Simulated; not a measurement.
# F6Rb2Ca2, a composed functional: a self-consistent calculation at fixed positions

Program: an electronic-structure code (development build), plane waves with its own PAW datasets. The cell is strained, with displaced atoms. It was generated, and needn't be a real material.

## Input

Lengths are in Å, energies in eV and positions fractional. Keys for the starting density, mixing and convergence are left out.

```yaml
crystal:
  lattice:
    - [4.488198, -0.02561, -4.470935]
    - [-0.017353, 4.510743, 0.008257]
    - [4.481814, -0.009096, 4.46455]
  atoms:
    - { symbol: F, position: [0.277972, 0.473621, 0.738967] }
    - { symbol: F, position: [0.742419, 0.479719, 0.243226] }
    - { symbol: F, position: [0.989496, 0.004258, 0.493645] }
    - { symbol: F, position: [0.510136, 0.029939, 0.972095] }
    - { symbol: F, position: [0.259131, 0.499639, 0.205433] }
    - { symbol: F, position: [0.76258, 0.492491, 0.741507] }
    - { symbol: Rb, position: [0.007883, 0.988371, 0.961922] }
    - { symbol: Rb, position: [0.46196, 0.007689, 0.467566] }
    - { symbol: Ca, position: [0.024396, 0.497636, 0.491882] }
    - { symbol: Ca, position: [0.541677, 0.49068, 0.999873] }
kpoints:
  mp_grid: { grid: [3, 4, 3], shift: [0.0, 0.5, 0.5] }
magnetization:
  spin_polarized: false
scf:
  occupations: { method: fermi_dirac }
  lower_state_search: "off"
hamiltonian:
  pseudopotentials: { kind: paw }
  xc: { exchange: r2scan, correlation: pbesol }
basis:
  ecutwfc: 500
```

## Result

- Free energy: -15106.3733 eV per cell, -1510.6373 eV per atom (its zero depends on the PAW datasets)
- Energy extrapolated to zero smearing: -15106.3733 eV per cell
- Valence electrons: 80
- k-points at the start of the run: 18
- Spin: not polarised

Electrons near each atom are the smooth valence density's integral over a sphere (radii in Å: F 0.96, Rb 1.40, Ca 1.40). The spheres may overlap, only waves up to 11 Å⁻¹ are summed, and the values aren't ionic charges.

| Atom | Electrons |
|---|---|
| F 1 | 6.75 |
| F 2 | 6.78 |
| F 3 | 6.76 |
| F 4 | 6.76 |
| F 5 | 6.76 |
| F 6 | 6.77 |
| Rb 7 | 7.45 |
| Rb 8 | 7.46 |
| Ca 9 | 8.53 |
| Ca 10 | 8.88 |

Long-wave Fourier components of the smooth valence density, as the integral over the cell of the density times exp(-iG·r), in electrons:

| h k l | d, Å | Re | Im |
|---|---|---|---|
| 1 0 0 | 6.335 | -1.06 | -0.21 |
| 0 0 1 | 6.326 | 1.26 | 1.04 |
| 0 1 0 | 4.511 | -15.4 | -4.01 |
| 1 0 1 | 4.485 | -15.6 | 3.57 |
| 1 0 -1 | 4.468 | -15.3 | 1.73 |
| 1 -1 0 | 3.688 | 1.15 | -3.57 |
| 0 1 -1 | 3.678 | -2.03 | -1.71 |
| 0 1 1 | 3.668 | -0.91 | 0.53 |
| 1 1 0 | 3.660 | 1.51 | 0.58 |
| 1 -1 1 | 3.193 | 8.78 | 0.23 |
| 1 -1 -1 | 3.180 | 8.43 | -4.45 |
| 1 1 -1 | 3.168 | 9.68 | 1.77 |
| 1 1 1 | 3.168 | 8.61 | 0.97 |
| 2 0 0 | 3.167 | 8.01 | -0.09 |

This state isn't known to be the ground state.
